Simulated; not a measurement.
# Cs2Y2Cd2Se6, r2SCAN: a self-consistent calculation at fixed positions

Program: an electronic-structure code (development build), plane waves with its own PAW datasets. The cell is disordered. It was generated, and needn't be a real material.

## Input

Lengths are in Å, energies in eV and positions fractional. Keys for the starting density, mixing and convergence are left out.

```yaml
crystal:
  lattice:
    - [8.036919, 0.833624, 0.535578]
    - [-0.31287, 6.228715, -0.759792]
    - [-0.111059, 1.401575, 7.201905]
  atoms:
    - { symbol: Cs, position: [0.070799, 0.325389, 0.507746] }
    - { symbol: Cs, position: [0.512744, 0.356625, 0.622551] }
    - { symbol: "Y", position: [0.008293, 0.157346, 0.034992] }
    - { symbol: "Y", position: [0.811731, 0.611048, 0.863535] }
    - { symbol: Cd, position: [0.78204, 0.954883, 0.371666] }
    - { symbol: Cd, position: [0.767144, 0.522635, 0.262314] }
    - { symbol: Se, position: [0.80666, 0.034597, 0.735066] }
    - { symbol: Se, position: [0.171355, 0.679824, 0.918098] }
    - { symbol: Se, position: [0.344622, 0.344923, 0.056187] }
    - { symbol: Se, position: [0.406213, 0.872343, 0.50493] }
    - { symbol: Se, position: [0.151708, 0.78461, 0.260572] }
    - { symbol: Se, position: [0.511492, 0.793146, 0.164748] }
kpoints:
  mp_grid: { grid: [3, 3, 3], shift: [0.5, 0.5, 0.5] }
magnetization:
  spin_polarized: false
scf:
  occupations: { method: fermi_dirac }
  lower_state_search: "off"
hamiltonian:
  pseudopotentials: { kind: paw }
  xc: r2scan
basis:
  ecutwfc: 500
```

## Result

- Free energy: -68500.5949 eV per cell, -5708.3829 eV per atom (its zero depends on the PAW datasets)
- Energy extrapolated to zero smearing: -68500.4407 eV per cell
- Valence electrons: 176
- k-points at the start of the run: 14
- Spin: not polarised

Electrons near each atom are the smooth valence density's integral over a sphere (radii in Å: Cs 1.40, Y 1.40, Cd 1.40, Se 1.40). The spheres may overlap, only waves up to 11 Å⁻¹ are summed, and the values aren't ionic charges.

| Atom | Electrons |
|---|---|
| Cs 1 | 6.73 |
| Cs 2 | 6.73 |
| Y 3 | 8.73 |
| Y 4 | 8.79 |
| Cd 5 | 18.68 |
| Cd 6 | 18.78 |
| Se 7 | 15.12 |
| Se 8 | 14.87 |
| Se 9 | 14.88 |
| Se 10 | 14.85 |
| Se 11 | 14.86 |
| Se 12 | 14.85 |

Long-wave Fourier components of the smooth valence density, as its integral over the cell times exp(-iG·r), in electrons:

| h k l | d, Å | Re | Im |
|---|---|---|---|
| 1 0 0 | 8.072 | 3.27 | 11.5 |
| 0 0 1 | 7.303 | 5.78 | -31.7 |
| 0 1 0 | 6.262 | 7.43 | 31.1 |
| 1 0 1 | 5.604 | 10.6 | -13.6 |
| 1 0 -1 | 5.244 | 5.92 | -26.5 |
| 1 1 0 | 5.046 | 6.79 | 5.13 |
| 0 1 1 | 4.923 | -4.83 | 2.44 |
| 1 -1 0 | 4.855 | -4.90 | 16.8 |
| 0 1 -1 | 4.600 | -46.2 | -6.77 |
| 1 1 1 | 4.353 | -19.7 | 13.9 |
| 1 -1 -1 | 4.067 | 19.1 | -4.77 |
| 2 0 0 | 4.036 | -28.5 | 17.1 |
| 1 -1 1 | 4.019 | 2.65 | -8.71 |
| 1 1 -1 | 3.975 | 24.3 | 2.28 |

This state isn't known to be the ground state.
